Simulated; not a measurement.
# Ba4Bi4Zn2, a composed functional: a self-consistent calculation at fixed positions

Program: an electronic-structure code (development build), plane waves with its own PAW datasets. The cell is strained, with displaced atoms. It was generated, and needn't be a real material.

## Input

Lengths are in Å, energies in eV and positions fractional. Keys for the starting density, mixing and convergence are left out.

```yaml
crystal:
  lattice:
    - [-0.112462, 0.007776, 6.951411]
    - [6.867905, -3.612201, 3.358085]
    - [6.895324, 3.444861, -3.585341]
  atoms:
    - { symbol: Ba, position: [0.301911, 0.067309, 0.669406] }
    - { symbol: Ba, position: [0.715529, 0.929377, 0.342906] }
    - { symbol: Ba, position: [0.199672, 0.663564, 0.051162] }
    - { symbol: Ba, position: [0.831927, 0.312872, 0.94025] }
    - { symbol: Bi, position: [0.284191, 0.838127, 0.444042] }
    - { symbol: Bi, position: [0.707488, 0.199711, 0.595896] }
    - { symbol: Bi, position: [0.218328, 0.401121, 0.829087] }
    - { symbol: Bi, position: [0.798429, 0.583809, 0.186337] }
    - { symbol: Zn, position: [0.235815, 0.506958, 0.507089] }
    - { symbol: Zn, position: [0.760744, 0.50896, 0.529988] }
kpoints:
  mp_grid: { grid: [4, 3, 3], shift: [0.0, 0.0, 0.0] }
magnetization:
  spin_polarized: false
scf:
  occupations: { method: methfessel_paxton, width: 0.0527 }
  lower_state_search: "off"
hamiltonian:
  pseudopotentials: { kind: paw }
  xc: { exchange: rpbe, correlation: pbe }
basis:
  ecutwfc: 420
```

## Result

- Free energy: -80139.8804 eV per cell, -8013.9880 eV per atom (its zero depends on the PAW datasets)
- Energy extrapolated to zero smearing: -80139.8805 eV per cell
- Valence electrons: 124
- k-points at the start of the run: 19
- Spin: not polarised

Electrons near each atom are the smooth valence density's integral over a sphere (radii in Å: Ba 1.40, Bi 1.40, Zn 1.40). The spheres may overlap, only waves up to 11 Å⁻¹ are summed, and the values aren't ionic charges.

| Atom | Electrons |
|---|---|
| Ba 1 | 7.43 |
| Ba 2 | 7.42 |
| Ba 3 | 7.38 |
| Ba 4 | 7.44 |
| Bi 5 | 13.03 |
| Bi 6 | 13.06 |
| Bi 7 | 13.14 |
| Bi 8 | 13.02 |
| Zn 9 | 11.30 |
| Zn 10 | 11.31 |

Long-wave Fourier components of the smooth valence density, as its integral over the cell times exp(-iG·r), in electrons:

| h k l | d, Å | Re | Im |
|---|---|---|---|
| 0 1 1 | 6.877 | 22.6 | -4.08 |
| 0 1 0 | 6.346 | -25.8 | -1.60 |
| 1 0 -1 | 6.285 | -3.07 | 1.53 |
| 0 0 1 | 6.223 | -26.8 | 5.49 |
| 1 1 0 | 6.122 | -0.96 | -1.54 |
| 1 0 0 | 4.957 | 3.54 | -0.73 |
| 1 1 -1 | 4.949 | -2.24 | -0.21 |
| 1 -1 -1 | 4.101 | 20.3 | 6.66 |
| 1 0 -2 | 4.029 | -19.1 | -7.64 |
| 1 2 0 | 4.005 | 20.6 | -3.39 |
| 1 1 1 | 3.947 | -16.7 | 4.03 |
| 0 2 1 | 3.889 | -18.9 | -4.62 |
| 1 -1 -2 | 3.886 | -0.96 | -3.36 |
| 0 1 2 | 3.804 | -13.6 | 8.66 |

This state isn't known to be the ground state.
